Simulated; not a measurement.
# C2NdCo2, PBE: a self-consistent calculation at fixed positions

Program: an electronic-structure code (development build), plane waves with its own PAW datasets. The cell is a known structure type with other elements put in, at an estimated volume. It was generated, and needn't be a real material.

## Input

Lengths are in Å, energies in eV and positions fractional. Keys for the starting density, mixing and convergence are left out.

```yaml
crystal:
  lattice:
    - [0.0, 3.68723545, 0.0]
    - [3.68723545, 0.0, 0.0]
    - [1.84361772, 1.84361772, -4.61370082]
  atoms:
    - { symbol: C, position: [0.38, 0.38, 0.24], spin: 0.0 }
    - { symbol: C, position: [0.62, 0.62, 0.76], spin: 0.0 }
    - { symbol: Nd, position: [0.0, 0.0, 0.0], spin: 3.0 }
    - { symbol: Co, position: [0.75, 0.25, 0.5], spin: 3.0 }
    - { symbol: Co, position: [0.25, 0.75, 0.5], spin: 3.0 }
kpoints:
  mp_grid: { grid: [5, 5, 4], shift: [0.0, 0.0, 0.0] }
magnetization:
  spin_polarized: true
scf:
  occupations: { method: methfessel_paxton, width: 0.0687 }
hamiltonian:
  pseudopotentials: { kind: paw }
  xc: pbe
basis:
  ecutwfc: 420
```

## Result

- Free energy: -18083.6439 eV per cell, -3616.7288 eV per atom (its zero depends on the PAW datasets)
- Energy extrapolated to zero smearing: -18083.6440 eV per cell
- Valence electrons: 56
- k-points at the start of the run: 33
- Spin: collinear
- Total spin moment of the cell: about 3.8 μB

Electrons near each atom are the smooth valence density's integral over a sphere (radii in Å: C 1.06, Nd 1.40, Co 1.39). The spheres may overlap, only waves up to 11 Å⁻¹ are summed, and the values aren't ionic charges. The spin moments are the program's own, from other spheres that don't overlap.

| Atom | Electrons | Spin moment, μB |
|---|---|---|
| C 1 | 3.49 | 0.00 |
| C 2 | 3.49 | 0.00 |
| Nd 3 | 11.61 | 3.10 |
| Co 4 | 16.92 | 0.23 |
| Co 5 | 16.92 | 0.23 |

Long-wave Fourier components of the smooth valence density, as its integral over the cell times exp(-iG·r), in electrons:

| h k l | d, Å | Re | Im |
|---|---|---|---|
| 0 0 1 | 4.614 | -19.4 | 0.00 |
| 0 1 0 | 3.424 | 3.85 | 0.00 |
| 0 1 1 | 3.424 | 3.85 | 0.00 |
| 1 0 0 | 3.424 | 3.85 | 0.00 |
| 1 0 1 | 3.424 | 3.85 | 0.00 |
| 1 1 1 | 2.607 | -14.1 | 0.00 |
| 1 -1 0 | 2.607 | -14.1 | 0.00 |
| 0 1 -1 | 2.362 | 6.62 | 0.00 |
| 1 0 -1 | 2.362 | 6.62 | 0.00 |
| 0 1 2 | 2.362 | 6.62 | 0.00 |
| 1 0 2 | 2.362 | 6.62 | 0.00 |
| 0 0 2 | 2.307 | 22.4 | 0.00 |
| 1 1 0 | 2.270 | 25.5 | 0.00 |
| 1 1 2 | 2.270 | 25.5 | 0.00 |

This state isn't known to be the ground state. An open f shell has many self-consistent states, and a run often ends in a higher one.
